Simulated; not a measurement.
# Mn2As2Zn, r2SCAN +U: a self-consistent calculation at fixed positions

Program: an electronic-structure code (development build), plane waves with its own PAW datasets. The cell is strained, with displaced atoms. It was generated, and needn't be a real material.

## Input

Lengths are in Å, energies in eV and positions fractional. Keys for the starting density, mixing and convergence are left out.

```yaml
crystal:
  lattice:
    - [4.057829, 0.000863, 0.0033]
    - [-2.028167, 3.502601, -0.003514]
    - [0.00529, -0.003451, 6.512424]
  atoms:
    - { symbol: Mn, position: [0.396989, 0.659798, 0.362665] }
    - { symbol: Mn, position: [0.632316, 0.311973, 0.575796] }
    - { symbol: As, position: [0.356098, 0.717166, 0.775068] }
    - { symbol: As, position: [0.6859, 0.353458, 0.262315] }
    - { symbol: Zn, position: [0.020992, 0.001153, 0.03513] }
kpoints:
  mp_grid: { grid: [5, 5, 3], shift: [0.0, 0.5, 0.0] }
magnetization:
  spin_polarized: false
scf:
  occupations: { method: fermi_dirac }
  lower_state_search: "off"
hamiltonian:
  pseudopotentials: { kind: paw }
  xc: r2scan
  hubbard:
    projectors: all-electron-ortho-atomic
    sites: [{ species: Mn, l: d, u_eff: 3.87 }]
basis:
  ecutwfc: 500
```

## Result

- Free energy: -20852.1414 eV per cell, -4170.4283 eV per atom (its zero depends on the PAW datasets)
- Energy extrapolated to zero smearing: -20852.1174 eV per cell
- Valence electrons: 72
- k-points at the start of the run: 38
- Spin: not polarised

Electrons near each atom are the smooth valence density's integral over a sphere (radii in Å: Mn 1.40, As 1.40, Zn 1.40). The spheres may overlap, only waves up to 11 Å⁻¹ are summed, and the values aren't ionic charges.

| Atom | Electrons |
|---|---|
| Mn 1 | 14.62 |
| Mn 2 | 14.76 |
| As 3 | 14.03 |
| As 4 | 14.76 |
| Zn 5 | 10.94 |

Eigenvalues of the Hubbard occupation matrices (for one spin):

- Mn 1 3d: 0.12 0.13 0.84 0.91 0.94
- Mn 2 3d: 0.09 0.24 0.77 0.86 0.95

Long-wave Fourier components of the smooth valence density, as its integral over the cell times exp(-iG·r), in electrons:

| h k l | d, Å | Re | Im |
|---|---|---|---|
| 0 0 1 | 6.512 | -9.37 | -6.62 |
| 1 0 0 | 3.512 | -18.9 | 1.84 |
| 1 -1 0 | 3.511 | -9.30 | -1.27 |
| 0 1 0 | 3.503 | -10.3 | 0.99 |
| 0 0 2 | 3.256 | -7.90 | 3.14 |
| 1 -1 1 | 3.093 | 7.62 | -2.15 |
| 1 0 1 | 3.092 | 28.2 | -6.82 |
| 1 0 -1 | 3.090 | 10.7 | -4.96 |
| 1 -1 -1 | 3.088 | 16.7 | 7.22 |
| 0 1 -1 | 3.086 | 22.6 | 0.30 |
| 0 1 1 | 3.084 | 8.85 | 9.82 |
| 1 -1 2 | 2.390 | -2.73 | -8.84 |
| 1 0 2 | 2.389 | 23.3 | -5.06 |
| 1 0 -2 | 2.387 | 1.33 | 9.81 |

This state isn't known to be the ground state.
